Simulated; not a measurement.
# Na3Sc3Se6, r2SCAN: a self-consistent calculation at fixed positions

Program: an electronic-structure code (development build), plane waves with its own PAW datasets. The cell is a slab in vacuum. It was generated, and needn't be a real material.

## Input

Lengths are in Å, energies in eV and positions fractional. Keys for the starting density, mixing and convergence are left out.

```yaml
crystal:
  lattice:
    - [3.973708, 0.0, 0.0]
    - [1.904872, -3.315162, 0.0]
    - [0.0, 0.0, 30.929424]
  atoms:
    - { symbol: Na, position: [0.973706, 0.974437, 0.028409] }
    - { symbol: Na, position: [0.674862, 0.676041, 0.242811] }
    - { symbol: Na, position: [0.311013, 0.388477, 0.457481] }
    - { symbol: Sc, position: [0.287233, 0.316945, 0.136176] }
    - { symbol: Sc, position: [0.963452, 0.066548, 0.353508] }
    - { symbol: Sc, position: [0.638286, 0.737094, 0.572033] }
    - { symbol: Se, position: [0.96568, 0.007441, 0.184997] }
    - { symbol: Se, position: [0.613342, 0.75012, 0.404363] }
    - { symbol: Se, position: [0.297295, 0.438327, 0.61641] }
    - { symbol: Se, position: [0.61019, 0.668901, 0.091583] }
    - { symbol: Se, position: [0.291249, 0.345424, 0.307951] }
    - { symbol: Se, position: [0.963625, 0.094843, 0.519813] }
kpoints:
  mp_grid: { grid: [5, 5, 1], shift: [0.0, 0.5, 0.0] }
magnetization:
  spin_polarized: false
scf:
  occupations: { method: gaussian, width: 0.0635 }
  lower_state_search: "off"
hamiltonian:
  pseudopotentials: { kind: paw }
  xc: r2scan
basis:
  ecutwfc: 500
```

## Result

- Free energy: -43775.8535 eV per cell, -3647.9878 eV per atom (its zero depends on the PAW datasets)
- Energy extrapolated to zero smearing: -43775.8473 eV per cell
- Valence electrons: 156
- k-points at the start of the run: 13
- Spin: not polarised

Electrons near each atom are the smooth valence density's integral over a sphere (radii in Å: Na 1.40, Sc 1.40, Se 1.40). The spheres may overlap, only waves up to 11 Å⁻¹ are summed, and the values aren't ionic charges.

| Atom | Electrons |
|---|---|
| Na 1 | 8.19 |
| Na 2 | 8.29 |
| Na 3 | 8.35 |
| Sc 4 | 9.56 |
| Sc 5 | 9.51 |
| Sc 6 | 9.51 |
| Se 7 | 15.22 |
| Se 8 | 15.19 |
| Se 9 | 15.09 |
| Se 10 | 15.25 |
| Se 11 | 15.23 |
| Se 12 | 15.12 |

Long-wave Fourier components of the smooth valence density, as its integral over the cell times exp(-iG·r), in electrons:

| h k l | d, Å | Re | Im |
|---|---|---|---|
| 0 0 1 | 30.929 | -35.6 | -59.6 |
| 0 0 2 | 15.465 | 15.8 | -28.3 |
| 0 0 3 | 10.310 | -6.08 | -1.22 |
| 0 0 4 | 7.732 | -23.4 | -19.8 |
| 0 0 5 | 6.186 | 7.95 | 8.29 |
| 0 0 6 | 5.155 | -3.34 | 1.45 |
| 0 0 7 | 4.418 | -2.01 | -10.2 |
| 0 0 8 | 3.866 | 0.29 | -2.18 |
| 1 0 0 | 3.445 | 0.23 | -1.23 |
| 0 0 9 | 3.437 | -7.57 | 19.0 |
| 1 0 1 | 3.424 | 10.5 | 6.31 |
| 1 0 -1 | 3.424 | -1.33 | 10.5 |
| 1 1 0 | 3.371 | 0.69 | -0.88 |
| 1 0 2 | 3.363 | 0.05 | 5.24 |

This state isn't known to be the ground state.
